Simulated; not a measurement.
# Nb2P2, BLYP: a self-consistent calculation at fixed positions

Program: an electronic-structure code (development build), plane waves with its own PAW datasets. The cell is a known structure type with other elements put in, then strained and with its atoms displaced. It was generated, and needn't be a real material.

## Input

Lengths are in Å, energies in eV and positions fractional. Keys for the starting density, mixing and convergence are left out.

```yaml
crystal:
  lattice:
    - [9.1e-05, 3.268521, 0.016427]
    - [3.225459, 9.1e-05, -0.010327]
    - [1.630435, 1.606212, -5.637803]
  atoms:
    - { symbol: Nb, position: [0.979177, 0.984538, 0.00207] }
    - { symbol: Nb, position: [0.754777, 0.270288, 0.474304] }
    - { symbol: P, position: [0.489694, 0.47206, 0.997643] }
    - { symbol: P, position: [0.287681, 0.770325, 0.481005] }
kpoints:
  mp_grid: { grid: [6, 6, 3], shift: [0.5, 0.5, 0.0] }
magnetization:
  spin_polarized: false
scf:
  occupations: { method: fermi_dirac }
  lower_state_search: "off"
hamiltonian:
  pseudopotentials: { kind: paw }
  xc: blyp
basis:
  ecutwfc: 420
```

## Result

- Free energy: -10648.4853 eV per cell, -2662.1213 eV per atom (its zero depends on the PAW datasets)
- Energy extrapolated to zero smearing: -10648.4359 eV per cell
- Valence electrons: 36
- k-points at the start of the run: 54
- Spin: not polarised

Electrons near each atom are the smooth valence density's integral over a sphere (radii in Å: Nb 1.40, P 1.39). The spheres may overlap, only waves up to 11 Å⁻¹ are summed, and the values aren't ionic charges.

| Atom | Electrons |
|---|---|
| Nb 1 | 11.99 |
| Nb 2 | 12.01 |
| P 3 | 5.43 |
| P 4 | 5.47 |

Long-wave Fourier components of the smooth valence density, as its integral over the cell times exp(-iG·r), in electrons:

| h k l | d, Å | Re | Im |
|---|---|---|---|
| 0 0 1 | 5.641 | 0.16 | -2.25 |
| 1 0 0 | 3.148 | 4.87 | 6.11 |
| 1 0 1 | 3.131 | 6.39 | -4.47 |
| 0 1 1 | 3.106 | 4.92 | 5.37 |
| 0 1 0 | 3.096 | 4.49 | -4.77 |
| 0 0 2 | 2.820 | 15.7 | 2.30 |
| 1 0 -1 | 2.479 | 3.59 | -3.48 |
| 0 1 2 | 2.456 | 5.15 | -3.99 |
| 1 0 2 | 2.455 | 2.59 | 4.41 |
| 0 1 -1 | 2.441 | 5.39 | 4.38 |
| 1 1 1 | 2.296 | -0.10 | 1.40 |
| 1 -1 0 | 2.296 | 0.01 | -0.30 |
| 1 -1 -1 | 2.135 | 9.43 | -0.29 |
| 1 1 0 | 2.128 | 9.16 | 0.21 |

This state isn't known to be the ground state.
